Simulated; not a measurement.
# Ag2Bi4, LDA with spin-orbit coupling: a self-consistent calculation at fixed positions

Program: an electronic-structure code (development build), plane waves with its own PAW datasets. The cell is a known structure type with other elements put in, at an estimated volume, with no exact symmetry. It was generated, and needn't be a real material.

## Input

Lengths are in Å, energies in eV and positions fractional. Keys for the starting density, mixing and convergence are left out.

```yaml
crystal:
  lattice:
    - [4.41698864, 0.00486852, -0.00419303]
    - [2.19892267, -8.66083426, -0.00173145]
    - [0.00415429, 0.00018377, -4.39163477]
  atoms:
    - { symbol: Ag, position: [0.064093, 0.77717, 0.750498] }
    - { symbol: Ag, position: [0.888219, 0.218887, 0.248734] }
    - { symbol: Bi, position: [0.752925, 0.505295, 0.762529] }
    - { symbol: Bi, position: [0.24613, 0.5274, 0.237195] }
    - { symbol: Bi, position: [0.426462, 0.126599, 0.735167] }
    - { symbol: Bi, position: [0.570768, 0.897878, 0.238674] }
kpoints:
  mp_grid: { grid: [4, 2, 4], shift: [0.5, 0.0, 0.5] }
magnetization:
  noncollinear: true
  spin_orbit: true
scf:
  occupations: { method: methfessel_paxton, width: 0.2614 }
hamiltonian:
  pseudopotentials: { kind: paw_fr }
  xc: lda
basis:
  ecutwfc: 420
```

## Result

- Free energy: -63421.9586 eV per cell, -10570.3264 eV per atom (its zero depends on the PAW datasets)
- Energy extrapolated to zero smearing: -63421.9541 eV per cell
- Valence electrons: 98
- k-points at the start of the run: 16
- Spin: spinor wavefunctions, with every site's spin moment under 0.01 μB

Electrons near each atom are the smooth valence density's integral over a sphere (radii in Å: Ag 1.40, Bi 1.40). The spheres may overlap, only waves up to 11 Å⁻¹ are summed, and the values aren't ionic charges.

| Atom | Electrons |
|---|---|
| Ag 1 | 17.96 |
| Ag 2 | 17.91 |
| Bi 3 | 12.89 |
| Bi 4 | 12.89 |
| Bi 5 | 12.86 |
| Bi 6 | 12.86 |

Long-wave Fourier components of the smooth valence density, as its integral over the cell times exp(-iG·r), in electrons:

| h k l | d, Å | Re | Im |
|---|---|---|---|
| 0 1 0 | 8.663 | -0.06 | 1.29 |
| 0 0 1 | 4.392 | 1.65 | -0.02 |
| 0 2 0 | 4.332 | -5.22 | -5.48 |
| 1 0 0 | 4.282 | 7.21 | 3.75 |
| 1 1 0 | 4.278 | 0.89 | 4.61 |
| 0 1 -1 | 3.917 | 12.9 | 2.72 |
| 0 1 1 | 3.917 | -16.2 | -0.34 |
| 1 -1 0 | 3.512 | -18.8 | -2.17 |
| 1 2 0 | 3.505 | -28.8 | -1.06 |
| 0 2 -1 | 3.084 | -3.20 | 3.27 |
| 0 2 1 | 3.084 | 5.80 | -1.20 |
| 1 0 1 | 3.069 | 4.50 | 2.65 |
| 1 1 1 | 3.067 | -6.63 | -4.77 |
| 1 0 -1 | 3.063 | -3.91 | -1.42 |

This state isn't known to be the ground state.
